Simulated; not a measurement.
# Sr2Ni, HSE06: a self-consistent calculation at fixed positions

Program: an electronic-structure code (development build), plane waves with its own PAW datasets. The cell is a known structure type with other elements put in, at an estimated volume. It was generated, and needn't be a real material.

## Input

Lengths are in Å, energies in eV and positions fractional. Keys for the starting density, mixing and convergence are left out.

```yaml
crystal:
  lattice:
    - [1.901603, 3.293669, 0.0]
    - [-1.901603, 3.293669, 0.0]
    - [-1.901603, 1.097887, 7.013718]
  atoms:
    - { symbol: Sr, position: [0.2669, 0.4662, 0.8007] }
    - { symbol: Sr, position: [0.7331, 0.5338, 0.1993] }
    - { symbol: Ni, position: [0.0, 0.0, 0.0] }
kpoints:
  mp_grid: { grid: [3, 4, 2], shift: [0, 0, 0] }
magnetization:
  spin_polarized: false
scf:
  occupations: { method: fermi_dirac }
hamiltonian:
  pseudopotentials: { kind: paw }
  xc: hse06
basis:
  ecutwfc: 420
```

## Result

The hybrid ran on the mesh above. Its free energy and density were then corrected to a 6×6×3 mesh, by adding the change that a PBE run showed between the two meshes.

- Free energy: -12929.5199 eV per cell, -4309.8400 eV per atom (its zero depends on the PAW datasets)
- Valence electrons: 38
- k-points at the start of the run: 14
- Spin: not polarised

Electrons near each atom are the smooth valence density's integral over a sphere (radii in Å: Sr 1.40, Ni 1.38). The spheres may overlap, only waves up to 11 Å⁻¹ are summed, and the values aren't ionic charges.

| Atom | Electrons |
|---|---|
| Sr 1 | 8.29 |
| Sr 2 | 8.29 |
| Ni 3 | 17.97 |

Long-wave Fourier components of the smooth valence density, as its integral over the cell times exp(-iG·r), in electrons:

| h k l | d, Å | Re | Im |
|---|---|---|---|
| 0 0 1 | 7.014 | 22.4 | 0.00 |
| 0 0 2 | 3.507 | 5.99 | 0.00 |
| 0 1 1 | 3.254 | 13.2 | 0.00 |
| 1 1 0 | 3.254 | 13.2 | 0.00 |
| 1 0 0 | 3.254 | 13.2 | 0.00 |
| 0 1 0 | 3.143 | 4.55 | 0.00 |
| 1 1 1 | 3.143 | 4.54 | 0.00 |
| 1 0 -1 | 3.143 | 4.55 | 0.00 |
| 0 1 2 | 2.792 | 21.0 | 0.00 |
| 1 0 1 | 2.792 | 21.0 | 0.00 |
| 1 1 -1 | 2.792 | 21.0 | 0.00 |
| 0 1 -1 | 2.594 | 8.85 | 0.00 |
| 1 0 -2 | 2.594 | 8.85 | 0.00 |
| 1 1 2 | 2.594 | 8.85 | 0.00 |

This state isn't known to be the ground state.
